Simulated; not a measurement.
# Si4Ir4Ca3, r2SCAN: a self-consistent calculation at fixed positions

Program: an electronic-structure code (development build), plane waves with its own PAW datasets. The cell is a slab in vacuum. It was generated, and needn't be a real material.

## Input

Lengths are in Å, energies in eV and positions fractional. Keys for the starting density, mixing and convergence are left out.

```yaml
crystal:
  lattice:
    - [6.466617, 0.0, 0.0]
    - [0.372422, 10.654536, 0.0]
    - [0.0, 0.0, 13.725782]
  atoms:
    - { symbol: Si, position: [0.589347, 0.571709, 0.032737] }
    - { symbol: Si, position: [0.076183, 0.560461, 0.186619] }
    - { symbol: Si, position: [0.902758, 0.87539, 0.061536] }
    - { symbol: Si, position: [0.918174, 0.25391, 0.056534] }
    - { symbol: Ir, position: [0.143685, 0.061981, 0.091465] }
    - { symbol: Ir, position: [0.422625, 0.550987, 0.197415] }
    - { symbol: Ir, position: [0.786274, 0.705943, 0.131629] }
    - { symbol: Ir, position: [0.795565, 0.40762, 0.13174] }
    - { symbol: Ca, position: [0.696786, 0.057611, 0.185549] }
    - { symbol: Ca, position: [0.365905, 0.807237, 0.075465] }
    - { symbol: Ca, position: [0.370833, 0.306042, 0.07442] }
kpoints:
  mp_grid: { grid: [3, 2, 1], shift: [0.0, 0.5, 0.0] }
magnetization:
  spin_polarized: false
scf:
  occupations: { method: fermi_dirac, width: 0.1243 }
  lower_state_search: "off"
hamiltonian:
  pseudopotentials: { kind: paw }
  xc: r2scan
basis:
  ecutwfc: 500
```

## Result

- Free energy: -55811.1014 eV per cell, -5073.7365 eV per atom (its zero depends on the PAW datasets)
- Energy extrapolated to zero smearing: -55810.9222 eV per cell
- Valence electrons: 114
- k-points at the start of the run: 3
- Spin: not polarised

Electrons near each atom are the smooth valence density's integral over a sphere (radii in Å: Si 1.40, Ir 1.40, Ca 1.40). The spheres may overlap, only waves up to 11 Å⁻¹ are summed, and the values aren't ionic charges.

| Atom | Electrons |
|---|---|
| Si 1 | 3.33 |
| Si 2 | 3.36 |
| Si 3 | 3.42 |
| Si 4 | 3.75 |
| Ir 5 | 15.77 |
| Ir 6 | 15.92 |
| Ir 7 | 16.06 |
| Ir 8 | 16.08 |
| Ca 9 | 8.31 |
| Ca 10 | 8.37 |
| Ca 11 | 8.35 |

Long-wave Fourier components of the smooth valence density, as its integral over the cell times exp(-iG·r), in electrons:

| h k l | d, Å | Re | Im |
|---|---|---|---|
| 0 0 1 | 13.726 | 74.8 | -73.5 |
| 0 1 0 | 10.655 | -13.9 | 4.27 |
| 0 1 1 | 8.416 | 1.57 | 14.9 |
| 0 1 -1 | 8.416 | -7.63 | -13.6 |
| 0 0 2 | 6.863 | 1.12 | -81.9 |
| 1 0 0 | 6.463 | -4.81 | 9.12 |
| 1 0 1 | 5.847 | 10.5 | 9.22 |
| 1 0 -1 | 5.847 | -8.74 | -1.96 |
| 0 1 2 | 5.770 | 16.0 | 3.29 |
| 0 1 -2 | 5.770 | 11.2 | -13.0 |
| 1 1 0 | 5.613 | 9.98 | -18.4 |
| 1 -1 0 | 5.442 | 20.5 | -5.43 |
| 0 2 0 | 5.327 | 10.1 | -9.12 |
| 1 1 1 | 5.196 | -3.60 | -26.0 |

This state isn't known to be the ground state.
